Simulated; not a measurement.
# Au2Bi4, r2SCAN: a self-consistent calculation at fixed positions

Program: an electronic-structure code (development build), plane waves with its own PAW datasets. The cell is a known structure type with other elements put in, at an estimated volume. It was generated, and needn't be a real material.

## Input

Lengths are in Å, energies in eV and positions fractional. Keys for the starting density, mixing and convergence are left out.

```yaml
crystal:
  lattice:
    - [0.0, 0.0, 5.690694]
    - [3.685238, -3.685238, 2.845347]
    - [3.685238, 3.685238, -2.845347]
  atoms:
    - { symbol: Au, position: [0.25, 0.0, 0.0] }
    - { symbol: Au, position: [0.75, 0.0, 0.0] }
    - { symbol: Bi, position: [0.667, 0.5, 0.834] }
    - { symbol: Bi, position: [0.167, 0.166, 0.5] }
    - { symbol: Bi, position: [0.333, 0.5, 0.166] }
    - { symbol: Bi, position: [0.833, 0.834, 0.5] }
kpoints:
  mp_grid: { grid: [4, 4, 4], shift: [0.0, 0.0, 0.0] }
magnetization:
  spin_polarized: false
scf:
  occupations: { method: fermi_dirac }
  lower_state_search: "off"
hamiltonian:
  pseudopotentials: { kind: paw }
  xc: r2scan
basis:
  ecutwfc: 500
```

## Result

- Free energy: -75970.3253 eV per cell, -12661.7209 eV per atom (its zero depends on the PAW datasets)
- Energy extrapolated to zero smearing: -75970.2654 eV per cell
- Valence electrons: 98
- k-points at the start of the run: 13
- Spin: not polarised

Electrons near each atom are the smooth valence density's integral over a sphere (radii in Å: Au 1.40, Bi 1.40). The spheres may overlap, only waves up to 11 Å⁻¹ are summed, and the values aren't ionic charges.

| Atom | Electrons |
|---|---|
| Au 1 | 17.88 |
| Au 2 | 17.88 |
| Bi 3 | 12.76 |
| Bi 4 | 12.76 |
| Bi 5 | 12.76 |
| Bi 6 | 12.76 |

Long-wave Fourier components of the smooth valence density, as its integral over the cell times exp(-iG·r), in electrons:

| h k l | d, Å | Re | Im |
|---|---|---|---|
| 0 0 1 | 5.212 | 20.4 | 0.00 |
| 0 1 0 | 5.212 | 20.4 | 0.00 |
| 0 1 1 | 3.685 | 8.16 | 0.00 |
| 0 1 -1 | 3.685 | 8.16 | 0.00 |
| 1 0 1 | 2.852 | -22.3 | 0.00 |
| 1 0 -2 | 2.852 | 22.3 | 0.00 |
| 1 1 1 | 2.852 | 22.3 | 0.00 |
| 1 1 -2 | 2.852 | -22.3 | 0.00 |
| 1 2 0 | 2.852 | -22.3 | 0.00 |
| 1 2 -1 | 2.852 | 22.3 | 0.00 |
| 1 -1 0 | 2.852 | 22.3 | 0.00 |
| 1 -1 -1 | 2.852 | -22.3 | 0.00 |
| 2 1 -1 | 2.845 | 7.28 | 0.00 |
| 0 0 2 | 2.606 | 27.2 | 0.00 |

This state isn't known to be the ground state.
